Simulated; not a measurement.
# Tm2, a composed functional: a self-consistent calculation at fixed positions

Program: an electronic-structure code (development build), plane waves with its own PAW datasets. The system is an isolated atom, molecule or cluster in a periodic box.

## Input

Lengths are in Å, energies in eV and positions fractional. Keys for the starting density, mixing and convergence are left out.

```yaml
crystal:
  lattice:
    - [9.488688, 0.0, 0.0]
    - [0.0, 13.679277, 0.0]
    - [0.0, 0.0, 12.126905]
  atoms:
    - { symbol: Tm, position: [0.319787, 0.542349, 0.524951] }
    - { symbol: Tm, position: [0.36106, 0.365999, 0.279162] }
kpoints:
  mp_grid: { grid: [1, 1, 1], shift: [0.0, 0.0, 0.0] }
magnetization:
  spin_polarized: false
scf:
  occupations: { method: fermi_dirac }
  lower_state_search: standard
hamiltonian:
  pseudopotentials: { kind: paw }
  xc: { exchange: r2scan, correlation: pbesol }
basis:
  ecutwfc: 500
```

## Result

- Free energy: -25861.9572 eV per cell, -12930.9786 eV per atom (its zero depends on the PAW datasets)
- Energy extrapolated to zero smearing: -25861.6760 eV per cell
- Valence electrons: 46
- k-points at the start of the run: 1
- Spin: not polarised

Electrons near each atom are the smooth valence density's integral over a sphere (radii in Å: Tm 1.40). The spheres may overlap, only waves up to 11 Å⁻¹ are summed, and the values aren't ionic charges.

| Atom | Electrons |
|---|---|
| Tm 1 | 20.76 |
| Tm 2 | 20.76 |

Long-wave Fourier components of the smooth valence density, as its integral over the cell times exp(-iG·r), in electrons:

| h k l | d, Å | Re | Im |
|---|---|---|---|
| 0 1 0 | 13.679 | -36.5 | -10.8 |
| 0 0 1 | 12.127 | -26.0 | -18.4 |
| 1 0 0 | 9.489 | -23.2 | -36.4 |
| 0 1 1 | 9.074 | 6.44 | 8.18 |
| 0 1 -1 | 9.074 | 40.1 | -13.6 |
| 1 1 0 | 7.797 | 10.7 | 37.3 |
| 1 -1 0 | 7.797 | 24.9 | 21.6 |
| 1 0 1 | 7.473 | -1.60 | 33.8 |
| 1 0 -1 | 7.473 | 24.3 | 9.90 |
| 0 2 0 | 6.840 | 15.6 | 10.1 |
| 1 1 1 | 6.558 | 4.97 | -14.3 |
| 1 1 -1 | 6.558 | -30.4 | -24.3 |
| 1 -1 1 | 6.558 | -9.83 | -40.0 |
| 1 -1 -1 | 6.558 | -4.72 | -0.47 |

This state isn't known to be the ground state.
